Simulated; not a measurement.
# O8As2La2Ti2, PBEsol: a self-consistent calculation at fixed positions

Program: an electronic-structure code (development build), plane waves with its own PAW datasets. The cell is a known structure type with other elements put in, at an estimated volume. It was generated, and needn't be a real material.

## Input

Lengths are in Å, energies in eV and positions fractional. Keys for the starting density, mixing and convergence are left out.

```yaml
crystal:
  lattice:
    - [3.801009, 0.0, 0.0]
    - [0.0, 3.801009, 0.0]
    - [0.0, 0.0, 13.466135]
  atoms:
    - { symbol: O, position: [0.0, 0.0, 0.241] }
    - { symbol: O, position: [0.5, 0.5, 0.241] }
    - { symbol: O, position: [0.5, 0.5, 0.759] }
    - { symbol: O, position: [0.0, 0.0, 0.759] }
    - { symbol: As, position: [0.0, 0.5, 0.5806] }
    - { symbol: As, position: [0.5, 0.0, 0.4194] }
    - { symbol: La, position: [0.0, 0.5, 0.8908] }
    - { symbol: La, position: [0.5, 0.0, 0.1092] }
    - { symbol: Ti, position: [0.0, 0.5, 0.276] }
    - { symbol: Ti, position: [0.5, 0.0, 0.724] }
    - { symbol: O, position: [0.0, 0.5, 0.077] }
    - { symbol: O, position: [0.5, 0.0, 0.923] }
    - { symbol: O, position: [0.0, 0.5, 0.404] }
    - { symbol: O, position: [0.5, 0.0, 0.596] }
kpoints:
  mp_grid: { grid: [5, 5, 2], shift: [0.5, 0.5, 0.5] }
magnetization:
  spin_polarized: false
scf:
  occupations: { method: fermi_dirac }
  lower_state_search: "off"
hamiltonian:
  pseudopotentials: { kind: paw }
  xc: pbesol
basis:
  ecutwfc: 420
```

## Result

- Free energy: -31394.8137 eV per cell, -2242.4867 eV per atom (its zero depends on the PAW datasets)
- Energy extrapolated to zero smearing: -31394.7367 eV per cell
- Valence electrons: 124
- k-points at the start of the run: 6
- Spin: not polarised

Electrons near each atom are the smooth valence density's integral over a sphere (radii in Å: O 0.95, As 1.40, La 1.40, Ti 1.40). The spheres may overlap, only waves up to 11 Å⁻¹ are summed, and the values aren't ionic charges.

| Atom | Electrons |
|---|---|
| O 1 | 5.71 |
| O 2 | 5.71 |
| O 3 | 5.71 |
| O 4 | 5.71 |
| As 5 | 13.41 |
| As 6 | 13.41 |
| La 7 | 8.15 |
| La 8 | 8.15 |
| Ti 9 | 12.30 |
| Ti 10 | 12.30 |
| O 11 | 5.57 |
| O 12 | 5.57 |
| O 13 | 5.62 |
| O 14 | 5.62 |

Long-wave Fourier components of the smooth valence density, as its integral over the cell times exp(-iG·r), in electrons:

| h k l | d, Å | Re | Im |
|---|---|---|---|
| 0 0 1 | 13.466 | -11.2 | 0.00 |
| 0 0 2 | 6.733 | -14.3 | 0.00 |
| 0 0 3 | 4.489 | 1.26 | 0.00 |
| 0 1 1 | 3.658 | 0.00 | 8.97 |
| 0 1 -1 | 3.658 | 0.00 | -8.97 |
| 1 0 1 | 3.658 | 0.00 | -8.97 |
| 1 0 -1 | 3.658 | 0.00 | 8.97 |
| 0 0 4 | 3.366 | 2.40 | 0.00 |
| 0 1 2 | 3.310 | 0.00 | 2.77 |
| 0 1 -2 | 3.310 | 0.00 | -2.77 |
| 1 0 2 | 3.310 | 0.00 | -2.77 |
| 1 0 -2 | 3.310 | 0.00 | 2.77 |
| 0 1 3 | 2.901 | 0.00 | -21.2 |
| 0 1 -3 | 2.901 | 0.00 | 21.2 |

This state isn't known to be the ground state.
